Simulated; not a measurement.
# VRu3TlAlF4, PBE: a self-consistent calculation at fixed positions

Program: an electronic-structure code (development build), plane waves with its own PAW datasets. The cell is a stack of two films. It was generated, and needn't be a real material.

## Input

Lengths are in Å, energies in eV and positions fractional. Keys for the starting density, mixing and convergence are left out.

```yaml
crystal:
  lattice:
    - [3.730507, -0.001924, -0.006755]
    - [-0.001924, 3.724478, 0.005749]
    - [-0.020028, 0.017044, 11.101961]
  atoms:
    - { symbol: V, position: [0.162532, 0.916129, 0.100675] }
    - { symbol: Ru, position: [0.648356, 0.947538, 0.261761] }
    - { symbol: Ru, position: [0.641491, 0.411128, 0.078634] }
    - { symbol: Ru, position: [0.08985, 0.427339, 0.280265] }
    - { symbol: Tl, position: [0.568156, 0.832397, 0.890182] }
    - { symbol: Al, position: [0.072831, 0.341085, 0.59933] }
    - { symbol: F, position: [0.554325, 0.347334, 0.62457] }
    - { symbol: F, position: [0.072196, 0.85719, 0.611925] }
    - { symbol: F, position: [0.05461, 0.323013, 0.759574] }
    - { symbol: F, position: [0.002849, 0.314565, 0.439474] }
kpoints:
  mp_grid: { grid: [5, 5, 2], shift: [0.0, 0.5, 0.5] }
magnetization:
  spin_polarized: false
scf:
  occupations: { method: fermi_dirac }
  lower_state_search: "off"
hamiltonian:
  pseudopotentials: { kind: paw }
  xc: pbe
basis:
  ecutwfc: 420
```

## Result

- Free energy: -35764.2117 eV per cell, -3576.4212 eV per atom (its zero depends on the PAW datasets)
- Energy extrapolated to zero smearing: -35764.0854 eV per cell
- Valence electrons: 105
- k-points at the start of the run: 25
- Spin: not polarised

Electrons near each atom are the smooth valence density's integral over a sphere (radii in Å: V 1.40, Ru 1.40, Tl 1.40, Al 1.40, F 0.96). The spheres may overlap, only waves up to 11 Å⁻¹ are summed, and the values aren't ionic charges.

| Atom | Electrons |
|---|---|
| V 1 | 12.32 |
| Ru 2 | 15.23 |
| Ru 3 | 15.19 |
| Ru 4 | 15.49 |
| Tl 5 | 11.25 |
| Al 6 | 4.13 |
| F 7 | 6.78 |
| F 8 | 6.79 |
| F 9 | 6.75 |
| F 10 | 6.85 |

Long-wave Fourier components of the smooth valence density, as its integral over the cell times exp(-iG·r), in electrons:

| h k l | d, Å | Re | Im |
|---|---|---|---|
| 0 0 1 | 11.102 | 10.9 | -22.1 |
| 0 0 2 | 5.551 | -13.5 | -14.2 |
| 1 0 0 | 3.731 | 5.04 | 4.11 |
| 0 1 0 | 3.724 | -1.93 | -7.11 |
| 0 0 3 | 3.701 | 6.38 | 6.63 |
| 1 0 -1 | 3.540 | -17.5 | 8.47 |
| 0 1 1 | 3.534 | 2.69 | 9.12 |
| 1 0 1 | 3.532 | -12.1 | 1.52 |
| 0 1 -1 | 3.528 | 5.66 | 10.1 |
| 1 0 -2 | 3.101 | -2.69 | -0.20 |
| 0 1 2 | 3.097 | -3.16 | 2.02 |
| 1 0 2 | 3.091 | -8.66 | 2.32 |
| 0 1 -2 | 3.088 | 0.32 | 2.69 |
| 0 0 4 | 2.776 | -5.64 | -16.8 |

This state isn't known to be the ground state.
